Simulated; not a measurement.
# Na5SCoO2, a composed functional: a self-consistent calculation at fixed positions

Program: an electronic-structure code (development build), plane waves with its own PAW datasets. The cell matches entry 1534561 of the Crystallography Open Database, at 1.026 times its volume per atom.

## Input

Lengths are in Å, energies in eV and positions fractional. Keys for the starting density, mixing and convergence are left out.

```yaml
crystal:
  lattice:
    - [4.63791, 0.0, 0.0]
    - [0.0, 4.63791, 0.0]
    - [0.0, 0.0, 8.12595]
  atoms:
    - { symbol: Na, position: [0.0, 0.0, 0.5] }
    - { symbol: S, position: [0.5, 0.5, 0.5] }
    - { symbol: Na, position: [0.0, 0.5, 0.2558] }
    - { symbol: Na, position: [0.5, 0.0, 0.2558] }
    - { symbol: Na, position: [0.0, 0.5, 0.7442] }
    - { symbol: Na, position: [0.5, 0.0, 0.7442] }
    - { symbol: Co, position: [0.0, 0.0, 0.0] }
    - { symbol: O, position: [0.0, 0.0, 0.2187] }
    - { symbol: O, position: [0.0, 0.0, 0.7813] }
kpoints:
  mp_grid: { grid: [4, 4, 3], shift: [0.0, 0.0, 0.0] }
magnetization:
  spin_polarized: false
scf:
  occupations: { method: fermi_dirac }
  lower_state_search: "off"
hamiltonian:
  pseudopotentials: { kind: paw }
  xc: { exchange: { rpw86: 0.72, pbe: 0.28 }, correlation: pbe }
basis:
  ecutwfc: 420
```

## Result

- Free energy: -14669.2794 eV per cell, -1629.9199 eV per atom (its zero depends on the PAW datasets)
- Energy extrapolated to zero smearing: -14669.1187 eV per cell
- Valence electrons: 80
- k-points at the start of the run: 12
- Spin: not polarised

Electrons near each atom are the smooth valence density's integral over a sphere (radii in Å: Na 1.40, S 1.32, Co 1.39, O 0.95). The spheres may overlap, only waves up to 11 Å⁻¹ are summed, and the values aren't ionic charges.

| Atom | Electrons |
|---|---|
| Na 1 | 8.37 |
| S 2 | 5.25 |
| Na 3 | 8.35 |
| Na 4 | 8.35 |
| Na 5 | 8.35 |
| Na 6 | 8.35 |
| Co 7 | 17.25 |
| O 8 | 5.66 |
| O 9 | 5.66 |

Long-wave Fourier components of the smooth valence density, as its integral over the cell times exp(-iG·r), in electrons:

| h k l | d, Å | Re | Im |
|---|---|---|---|
| 0 0 1 | 8.126 | 3.32 | 0.00 |
| 0 1 0 | 4.638 | 28.9 | 0.00 |
| 1 0 0 | 4.638 | 28.9 | 0.00 |
| 0 0 2 | 4.063 | -13.5 | 0.00 |
| 0 1 1 | 4.028 | 12.9 | 0.00 |
| 0 1 -1 | 4.028 | 12.9 | 0.00 |
| 1 0 1 | 4.028 | 12.9 | 0.00 |
| 1 0 -1 | 4.028 | 12.9 | 0.00 |
| 1 1 0 | 3.280 | 5.02 | 0.00 |
| 1 -1 0 | 3.280 | 5.02 | 0.00 |
| 0 1 2 | 3.056 | 8.04 | 0.00 |
| 0 1 -2 | 3.056 | 8.04 | 0.00 |
| 1 0 2 | 3.056 | 8.04 | 0.00 |
| 1 0 -2 | 3.056 | 8.04 | 0.00 |

This state isn't known to be the ground state.
